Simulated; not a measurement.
# O8W2Ru2, r2SCAN: a self-consistent calculation at fixed positions

Program: an electronic-structure code (development build), plane waves with its own PAW datasets. The cell is a known structure type with other elements put in, at an estimated volume. It was generated, and needn't be a real material.

## Input

Lengths are in Å, energies in eV and positions fractional. Keys for the starting density, mixing and convergence are left out.

```yaml
crystal:
  lattice:
    - [4.746192, 0.0, 0.0]
    - [0.0, 5.780337, 0.0]
    - [0.0, 0.0, 5.032501]
  atoms:
    - { symbol: O, position: [0.254, 0.3757, 0.3939] }
    - { symbol: O, position: [0.746, 0.3757, 0.1061] }
    - { symbol: O, position: [0.746, 0.6243, 0.6061] }
    - { symbol: O, position: [0.254, 0.6243, 0.8939] }
    - { symbol: W, position: [0.0, 0.1773, 0.25] }
    - { symbol: W, position: [0.0, 0.8227, 0.75] }
    - { symbol: O, position: [0.2176, 0.108, 0.9321] }
    - { symbol: O, position: [0.7824, 0.108, 0.5679] }
    - { symbol: O, position: [0.7824, 0.892, 0.0679] }
    - { symbol: O, position: [0.2176, 0.892, 0.4321] }
    - { symbol: Ru, position: [0.5, 0.6712, 0.25] }
    - { symbol: Ru, position: [0.5, 0.3288, 0.75] }
kpoints:
  mp_grid: { grid: [4, 3, 4], shift: [0.5, 0.5, 0.5] }
magnetization:
  spin_polarized: false
scf:
  occupations: { method: fermi_dirac }
  lower_state_search: "off"
hamiltonian:
  pseudopotentials: { kind: paw }
  xc: r2scan
basis:
  ecutwfc: 500
```

## Result

- Free energy: -37123.5161 eV per cell, -3093.6263 eV per atom (its zero depends on the PAW datasets)
- Energy extrapolated to zero smearing: -37123.4667 eV per cell
- Valence electrons: 108
- k-points at the start of the run: 16
- Spin: not polarised

Electrons near each atom are the smooth valence density's integral over a sphere (radii in Å: O 0.95, W 1.40, Ru 1.40). The spheres may overlap, only waves up to 11 Å⁻¹ are summed, and the values aren't ionic charges.

| Atom | Electrons |
|---|---|
| O 1 | 5.79 |
| O 2 | 5.79 |
| O 3 | 5.79 |
| O 4 | 5.79 |
| W 5 | 13.37 |
| W 6 | 13.37 |
| O 7 | 5.79 |
| O 8 | 5.79 |
| O 9 | 5.79 |
| O 10 | 5.79 |
| Ru 11 | 15.06 |
| Ru 12 | 15.06 |

Long-wave Fourier components of the smooth valence density, as its integral over the cell times exp(-iG·r), in electrons:

| h k l | d, Å | Re | Im |
|---|---|---|---|
| 0 1 0 | 5.780 | -1.47 | 0.00 |
| 1 0 0 | 4.746 | -1.23 | 0.00 |
| 0 1 1 | 3.796 | 0.68 | 0.00 |
| 0 1 -1 | 3.796 | -0.68 | 0.00 |
| 1 1 0 | 3.668 | 21.5 | 0.00 |
| 1 -1 0 | 3.668 | 21.5 | 0.00 |
| 1 1 1 | 2.964 | -28.3 | 0.00 |
| 1 1 -1 | 2.964 | 28.0 | 0.00 |
| 1 -1 1 | 2.964 | 28.3 | 0.00 |
| 1 -1 -1 | 2.964 | -28.0 | 0.00 |
| 0 2 0 | 2.890 | -14.8 | 0.00 |
| 0 0 2 | 2.516 | -13.6 | 0.00 |
| 0 2 1 | 2.506 | -6.52 | 0.00 |
| 0 2 -1 | 2.506 | 6.52 | 0.00 |

This state isn't known to be the ground state.
